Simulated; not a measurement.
# Cd2V6, PBE: a self-consistent calculation at fixed positions

Program: an electronic-structure code (development build), plane waves with its own PAW datasets. The cell is strained, with displaced atoms. It was generated, and needn't be a real material.

## Input

Lengths are in Å, energies in eV and positions fractional. Keys for the starting density, mixing and convergence are left out.

```yaml
crystal:
  lattice:
    - [4.9668, 0.208871, -5.115975]
    - [0.10881, 4.997206, -0.100061]
    - [4.88998, 0.00875, 5.039155]
  atoms:
    - { symbol: Cd, position: [0.979879, 0.973722, 0.987052] }
    - { symbol: Cd, position: [0.46686, 0.029285, 0.446731] }
    - { symbol: V, position: [0.926495, 0.01275, 0.497265] }
    - { symbol: V, position: [0.509445, 0.946888, 0.968335] }
    - { symbol: V, position: [0.264399, 0.549567, 0.779548] }
    - { symbol: V, position: [0.795856, 0.427841, 0.189291] }
    - { symbol: V, position: [0.214296, 0.42896, 0.273046] }
    - { symbol: V, position: [0.774207, 0.508625, 0.765604] }
kpoints:
  mp_grid: { grid: [3, 4, 3], shift: [0.0, 0.0, 0.0] }
magnetization:
  spin_polarized: false
scf:
  occupations: { method: tetrahedron }
  lower_state_search: "off"
hamiltonian:
  pseudopotentials: { kind: paw }
  xc: pbe
basis:
  ecutwfc: 420
```

## Result

- Free energy: -33964.4256 eV per cell, -4245.5532 eV per atom (its zero depends on the PAW datasets)
- Valence electrons: 118
- k-points at the start of the run: 19
- Spin: not polarised

Electrons near each atom are the smooth valence density's integral over a sphere (radii in Å: Cd 1.40, V 1.40). The spheres may overlap, only waves up to 11 Å⁻¹ are summed, and the values aren't ionic charges.

| Atom | Electrons |
|---|---|
| Cd 1 | 18.59 |
| Cd 2 | 18.56 |
| V 3 | 11.43 |
| V 4 | 11.44 |
| V 5 | 11.42 |
| V 6 | 11.52 |
| V 7 | 11.46 |
| V 8 | 11.47 |

Long-wave Fourier components of the smooth valence density, as its integral over the cell times exp(-iG·r), in electrons:

| h k l | d, Å | Re | Im |
|---|---|---|---|
| 1 0 0 | 7.118 | 5.78 | 4.22 |
| 0 0 1 | 7.019 | 6.79 | -1.70 |
| 1 0 -1 | 5.074 | 15.5 | 5.84 |
| 0 1 0 | 4.991 | 14.1 | -3.16 |
| 1 0 1 | 4.925 | 11.0 | 5.65 |
| 1 1 0 | 4.204 | -3.75 | 2.47 |
| 0 1 1 | 4.075 | -18.3 | 4.83 |
| 0 1 -1 | 4.060 | 9.09 | 13.2 |
| 1 -1 0 | 3.978 | -7.10 | 4.36 |
| 1 1 -1 | 3.630 | 13.8 | -15.4 |
| 1 1 1 | 3.584 | 12.6 | 5.10 |
| 2 0 0 | 3.559 | 9.02 | 21.5 |
| 0 0 2 | 3.509 | 11.1 | 16.9 |
| 1 -1 -1 | 3.490 | 8.12 | -4.35 |

This state isn't known to be the ground state.
